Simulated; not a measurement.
# Rh2Si2Gd, PBE0: a self-consistent calculation at fixed positions

Program: an electronic-structure code (development build), plane waves with its own PAW datasets. The cell is a known structure type with other elements put in, at an estimated volume. It was generated, and needn't be a real material.

## Input

Lengths are in Å, energies in eV and positions fractional. Keys for the starting density, mixing and convergence are left out.

```yaml
crystal:
  lattice:
    - [0.0, 4.193528, 0.0]
    - [4.193528, 0.0, 0.0]
    - [2.096764, 2.096764, -4.873181]
  atoms:
    - { symbol: Rh, position: [0.75, 0.25, 0.5], spin: 1.0 }
    - { symbol: Rh, position: [0.25, 0.75, 0.5], spin: 1.0 }
    - { symbol: Si, position: [0.375, 0.375, 0.25] }
    - { symbol: Si, position: [0.625, 0.625, 0.75] }
    - { symbol: Gd, position: [0.0, 0.0, 0.0], spin: 7.0 }
kpoints:
  mp_grid: { grid: [3, 3, 2], shift: [0, 0, 0] }
magnetization:
  spin_polarized: true
scf:
  occupations: { method: fermi_dirac }
hamiltonian:
  pseudopotentials: { kind: paw }
  xc: pbe0
basis:
  ecutwfc: 420
```

## Result

The hybrid ran on the mesh above. Its free energy and density were then corrected to a 5×5×4 mesh, by adding the change that a PBE run showed between the two meshes.

- Free energy: -23420.7748 eV per cell, -4684.1550 eV per atom (its zero depends on the PAW datasets)
- Valence electrons: 60
- k-points at the start of the run: 8
- Spin: collinear
- Total spin moment of the cell: about 7.3 μB

Electrons near each atom are the smooth valence density's integral over a sphere (radii in Å: Rh 1.40, Si 1.40, Gd 1.40). The spheres may overlap, only waves up to 11 Å⁻¹ are summed, and the values aren't ionic charges. The spin moments are the program's own, from other spheres that don't overlap.

| Atom | Electrons | Spin moment, μB |
|---|---|---|
| Rh 1 | 16.52 | 0.11 |
| Rh 2 | 16.52 | 0.11 |
| Si 3 | 3.75 | -0.01 |
| Si 4 | 3.75 | -0.01 |
| Gd 5 | 15.59 | 7.08 |

Long-wave Fourier components of the smooth valence density, as its integral over the cell times exp(-iG·r), in electrons:

| h k l | d, Å | Re | Im |
|---|---|---|---|
| 0 0 1 | 4.873 | -14.2 | 0.00 |
| 0 1 0 | 3.852 | 9.82 | 0.00 |
| 0 1 1 | 3.852 | 9.82 | 0.00 |
| 1 0 0 | 3.852 | 9.82 | 0.00 |
| 1 0 1 | 3.852 | 9.82 | 0.00 |
| 1 1 1 | 2.965 | -9.03 | 0.00 |
| 1 -1 0 | 2.965 | -9.06 | 0.00 |
| 0 1 2 | 2.568 | 9.73 | 0.00 |
| 0 1 -1 | 2.568 | 9.71 | 0.00 |
| 1 0 2 | 2.568 | 9.73 | 0.00 |
| 1 0 -1 | 2.568 | 9.71 | 0.00 |
| 1 1 0 | 2.533 | 26.9 | 0.00 |
| 1 1 2 | 2.533 | 26.9 | 0.00 |
| 1 -1 1 | 2.533 | 26.9 | 0.00 |

This state isn't known to be the ground state.
